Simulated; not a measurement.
# YI6, a composed functional: a self-consistent calculation at fixed positions

Program: an electronic-structure code (development build), plane waves with its own PAW datasets. The system is an isolated atom, molecule or cluster in a periodic box.

## Input

Lengths are in Å, energies in eV and positions fractional. Keys for the starting density, mixing and convergence are left out.

```yaml
crystal:
  lattice:
    - [16.234395, 0.0, 0.0]
    - [0.0, 16.305679, 0.0]
    - [0.0, 0.0, 17.261534]
  atoms:
    - { symbol: "Y", position: [0.49625852, 0.505398078, 0.496402685] }
    - { symbol: I, position: [0.347169138, 0.60858029, 0.468624214] }
    - { symbol: I, position: [0.467874501, 0.51948733, 0.67348899] }
    - { symbol: I, position: [0.652830862, 0.39463863, 0.524369497] }
    - { symbol: I, position: [0.526772045, 0.489575799, 0.32651101] }
    - { symbol: I, position: [0.600383364, 0.654348587, 0.495007176] }
    - { symbol: I, position: [0.396306784, 0.345651413, 0.495542982] }
kpoints:
  mp_grid: { grid: [1, 1, 1], shift: [0.0, 0.0, 0.0] }
magnetization:
  spin_polarized: false
scf:
  occupations: { method: cold, width: 0.0398 }
  lower_state_search: "off"
hamiltonian:
  pseudopotentials: { kind: paw }
  xc: { exchange: r2scan, correlation: pbesol }
basis:
  ecutwfc: 500
```

## Result

- Free energy: -49096.1178 eV per cell, -7013.7311 eV per atom (its zero depends on the PAW datasets)
- Energy extrapolated to zero smearing: -49096.1048 eV per cell
- Valence electrons: 113
- k-points at the start of the run: 1
- Spin: not polarised

Electrons near each atom are the smooth valence density's integral over a sphere (radii in Å: Y 1.40, I 1.40). The spheres may overlap, only waves up to 11 Å⁻¹ are summed, and the values aren't ionic charges.

| Atom | Electrons |
|---|---|
| Y 1 | 8.68 |
| I 2 | 15.02 |
| I 3 | 15.00 |
| I 4 | 14.98 |
| I 5 | 15.02 |
| I 6 | 15.02 |
| I 7 | 15.00 |

Long-wave Fourier components of the smooth valence density, as its integral over the cell times exp(-iG·r), in electrons:

| h k l | d, Å | Re | Im |
|---|---|---|---|
| 0 0 1 | 17.262 | -92.3 | -1.94 |
| 0 1 0 | 16.306 | -88.6 | 1.56 |
| 1 0 0 | 16.234 | -89.0 | -1.08 |
| 0 1 1 | 11.853 | 69.8 | 0.42 |
| 0 1 -1 | 11.853 | 68.0 | -2.31 |
| 1 0 1 | 11.826 | 70.4 | 2.16 |
| 1 0 -1 | 11.826 | 69.0 | -0.83 |
| 1 1 0 | 11.505 | 72.6 | -0.81 |
| 1 -1 0 | 11.505 | 70.3 | 2.31 |
| 1 1 1 | 9.573 | -54.6 | -0.20 |
| 1 1 -1 | 9.573 | -52.5 | 1.45 |
| 1 -1 1 | 9.573 | -54.6 | -2.75 |
| 1 -1 -1 | 9.573 | -50.2 | -0.01 |
| 0 0 2 | 8.631 | 52.7 | 3.62 |

This state isn't known to be the ground state.
